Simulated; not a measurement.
# Ni2Sb3Pb, r2SCAN with spin-orbit coupling: a self-consistent calculation at fixed positions

Program: an electronic-structure code (development build), plane waves with its own PAW datasets. The cell is a crystal's, with a point defect. It was generated, and needn't be a real material.

## Input

Lengths are in Å, energies in eV and positions fractional. Keys for the starting density, mixing and convergence are left out.

```yaml
crystal:
  lattice:
    - [0.00084, -0.042465, 5.415106]
    - [3.635516, -3.761881, 2.735624]
    - [3.479831, 3.607037, -2.734535]
  atoms:
    - { symbol: Ni, position: [0.306738, 0.935924, 0.009248] }
    - { symbol: Ni, position: [0.749658, 0.057111, 0.010395] }
    - { symbol: Sb, position: [0.587055, 0.470412, 0.75247] }
    - { symbol: Pb, position: [0.198524, 0.143839, 0.478724] }
    - { symbol: Sb, position: [0.327132, 0.538663, 0.126485] }
    - { symbol: Sb, position: [0.815247, 0.852645, 0.542646] }
kpoints:
  mp_grid: { grid: [4, 4, 4], shift: [0.5, 0.0, 0.0] }
magnetization:
  noncollinear: true
  spin_orbit: true
scf:
  occupations: { method: fermi_dirac }
hamiltonian:
  pseudopotentials: { kind: paw_fr }
  xc: r2scan
basis:
  ecutwfc: 500
```

## Result

- Free energy: -43037.8344 eV per cell, -7172.9724 eV per atom (its zero depends on the PAW datasets)
- Energy extrapolated to zero smearing: -43037.7648 eV per cell
- Valence electrons: 95
- k-points at the start of the run: 32
- Spin: spinor wavefunctions, with every site's spin moment under 0.01 μB

Electrons near each atom are the smooth valence density's integral over a sphere (radii in Å: Ni 1.38, Sb 1.40, Pb 1.40). The spheres may overlap, only waves up to 11 Å⁻¹ are summed, and the values aren't ionic charges.

| Atom | Electrons |
|---|---|
| Ni 1 | 17.39 |
| Ni 2 | 17.37 |
| Sb 3 | 13.00 |
| Pb 4 | 12.09 |
| Sb 5 | 13.01 |
| Sb 6 | 13.02 |

Long-wave Fourier components of the smooth valence density, as its integral over the cell times exp(-iG·r), in electrons:

| h k l | d, Å | Re | Im |
|---|---|---|---|
| 0 1 0 | 5.213 | 20.5 | 2.43 |
| 0 0 1 | 4.995 | 18.5 | 3.18 |
| 1 1 -1 | 4.386 | 16.2 | -0.33 |
| 1 0 0 | 4.322 | -12.6 | -2.28 |
| 1 0 -1 | 4.308 | 0.00 | -1.65 |
| 1 1 0 | 4.307 | 13.1 | 4.84 |
| 0 1 -1 | 3.660 | 8.37 | 5.16 |
| 0 1 1 | 3.555 | 9.52 | -2.35 |
| 1 2 -1 | 2.843 | 30.0 | -0.15 |
| 1 -1 0 | 2.809 | 9.10 | 4.92 |
| 1 2 0 | 2.797 | -15.7 | -4.73 |
| 1 -1 -1 | 2.780 | -37.1 | 1.91 |
| 1 1 -2 | 2.771 | -21.2 | 7.44 |
| 1 0 1 | 2.738 | -24.7 | -8.47 |

This state isn't known to be the ground state.
